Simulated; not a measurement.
# Ce2B6Re2, PBE +U: a self-consistent calculation at fixed positions

Program: an electronic-structure code (development build), plane waves with its own PAW datasets. The cell is a known structure type with other elements put in, at an estimated volume. It was generated, and needn't be a real material.

## Input

Lengths are in Å, energies in eV and positions fractional. Keys for the starting density, mixing and convergence are left out.

```yaml
crystal:
  lattice:
    - [5.23705585, 0.0, 0.0]
    - [-2.61852792, 4.5354267, 0.0]
    - [0.0, 0.0, 5.24941921]
  atoms:
    - { symbol: Ce, position: [0.3333, 0.6667, 0.25] }
    - { symbol: Ce, position: [0.6666, 0.3333, 0.75] }
    - { symbol: B, position: [0.774, 0.548, 0.25] }
    - { symbol: B, position: [0.226, 0.774, 0.75] }
    - { symbol: B, position: [0.452, 0.226, 0.25] }
    - { symbol: B, position: [0.226, 0.452, 0.75] }
    - { symbol: B, position: [0.774, 0.226, 0.25] }
    - { symbol: B, position: [0.548, 0.774, 0.75] }
    - { symbol: Re, position: [0.0, 0.0, 0.0] }
    - { symbol: Re, position: [0.0, 0.0, 0.5] }
kpoints:
  mp_grid: { grid: [4, 4, 4], shift: [0.0, 0.0, 0.0] }
magnetization:
  spin_polarized: true
scf:
  occupations: { method: fermi_dirac }
hamiltonian:
  pseudopotentials: { kind: paw }
  xc: pbe
  hubbard:
    projectors: all-electron-ortho-atomic
    sites:
      - { species: Ce, l: f, u_eff: 2.63 }
      - { species: Re, l: d, u_eff: 3.14 }
basis:
  ecutwfc: 420
```

## Result

- Free energy: -35817.2967 eV per cell, -3581.7297 eV per atom (its zero depends on the PAW datasets)
- Energy extrapolated to zero smearing: -35817.2094 eV per cell
- Valence electrons: 72
- k-points at the start of the run: 21
- Spin: collinear, with every site's spin moment under 0.01 μB

Electrons near each atom are the smooth valence density's integral over a sphere (radii in Å: Ce 1.40, B 1.15, Re 1.40). The spheres may overlap, only waves up to 11 Å⁻¹ are summed, and the values aren't ionic charges.

| Atom | Electrons |
|---|---|
| Ce 1 | 9.43 |
| Ce 2 | 9.43 |
| B 3 | 3.19 |
| B 4 | 3.19 |
| B 5 | 3.19 |
| B 6 | 3.19 |
| B 7 | 3.19 |
| B 8 | 3.19 |
| Re 9 | 13.73 |
| Re 10 | 13.73 |

Long-wave Fourier components of the smooth valence density, as its integral over the cell times exp(-iG·r), in electrons:

| h k l | d, Å | Re | Im |
|---|---|---|---|
| 0 1 0 | 4.535 | 12.2 | 0.00 |
| 1 0 0 | 4.535 | 12.2 | 0.00 |
| 1 -1 0 | 4.535 | 12.2 | 0.00 |
| 0 1 1 | 3.432 | 3.98 | 0.00 |
| 0 1 -1 | 3.432 | -3.98 | 0.00 |
| 1 0 1 | 3.432 | -3.98 | 0.00 |
| 1 0 -1 | 3.432 | 3.98 | 0.00 |
| 1 -1 1 | 3.432 | 3.98 | 0.00 |
| 1 -1 -1 | 3.432 | -3.98 | 0.00 |
| 0 0 2 | 2.625 | 0.38 | 0.00 |
| 1 1 0 | 2.619 | 20.9 | 0.00 |
| 1 -2 0 | 2.619 | 20.9 | 0.00 |
| 2 -1 0 | 2.619 | 20.9 | 0.00 |
| 0 1 2 | 2.272 | 14.7 | 0.00 |

This state isn't known to be the ground state. An open f shell has many self-consistent states, and a run often ends in a higher one.
